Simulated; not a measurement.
# NpO2, r2SCAN: a self-consistent calculation at fixed positions

Program: an electronic-structure code (development build), plane waves with its own PAW datasets. The cell is a known structure type with other elements put in, at an estimated volume. It was generated, and needn't be a real material.

## Input

Lengths are in Å, energies in eV and positions fractional. Keys for the starting density, mixing and convergence are left out.

```yaml
crystal:
  lattice:
    - [0.0, 2.73120114, 2.73120114]
    - [2.73120114, 0.0, 2.73120114]
    - [2.73120114, 2.73120114, 0.0]
  atoms:
    - { symbol: Np, position: [0.0, 0.0, 0.0], spin: 3.0 }
    - { symbol: O, position: [0.25, 0.25, 0.25] }
    - { symbol: O, position: [0.75, 0.75, 0.75] }
kpoints:
  mp_grid: { grid: [6, 6, 6], shift: [0.0, 0.0, 0.0] }
magnetization:
  spin_polarized: true
scf:
  occupations: { method: fermi_dirac, width: 0.0195 }
hamiltonian:
  pseudopotentials: { kind: paw }
  xc: r2scan
basis:
  ecutwfc: 500
```

## Result

- Free energy: -15715.0859 eV per cell, -5238.3620 eV per atom (its zero depends on the PAW datasets)
- Energy extrapolated to zero smearing: -15715.0859 eV per cell
- Valence electrons: 27
- k-points at the start of the run: 112 (the crystal's symmetry wasn't imposed)
- Spin: collinear
- Total spin moment of the cell: about 3.0 μB

Electrons near each atom are the smooth valence density's integral over a sphere (radii in Å: Np 1.40, O 0.95). The spheres may overlap, only waves up to 11 Å⁻¹ are summed, and the values aren't ionic charges. The spin moments are the program's own, from other spheres that don't overlap.

| Atom | Electrons | Spin moment, μB |
|---|---|---|
| Np 1 | 12.03 | 2.70 |
| O 2 | 5.75 | -0.02 |
| O 3 | 5.75 | -0.02 |

Long-wave Fourier components of the smooth valence density, as the integral over the cell of the density times exp(-iG·r), in electrons:

| h k l | d, Å | Re | Im |
|---|---|---|---|
| 0 0 1 | 3.154 | 6.99 | 0.00 |
| 0 1 0 | 3.154 | 6.99 | 0.00 |
| 1 0 0 | 3.154 | 6.99 | 0.00 |
| 1 1 1 | 3.154 | 6.99 | 0.00 |
| 0 1 1 | 2.731 | -2.92 | 0.00 |
| 1 0 1 | 2.731 | -2.92 | 0.00 |
| 1 1 0 | 2.731 | -2.92 | 0.00 |
| 0 1 -1 | 1.931 | 8.39 | 0.00 |
| 1 0 -1 | 1.931 | 8.39 | 0.00 |
| 1 1 2 | 1.931 | 8.39 | 0.00 |
| 1 -1 0 | 1.931 | 8.39 | 0.00 |
| 1 2 1 | 1.931 | 8.39 | 0.00 |
| 2 1 1 | 1.931 | 8.39 | 0.00 |
| 0 1 2 | 1.647 | 1.41 | 0.00 |

This state isn't known to be the ground state. An open f shell has many self-consistent states, and a run often ends in a higher one.
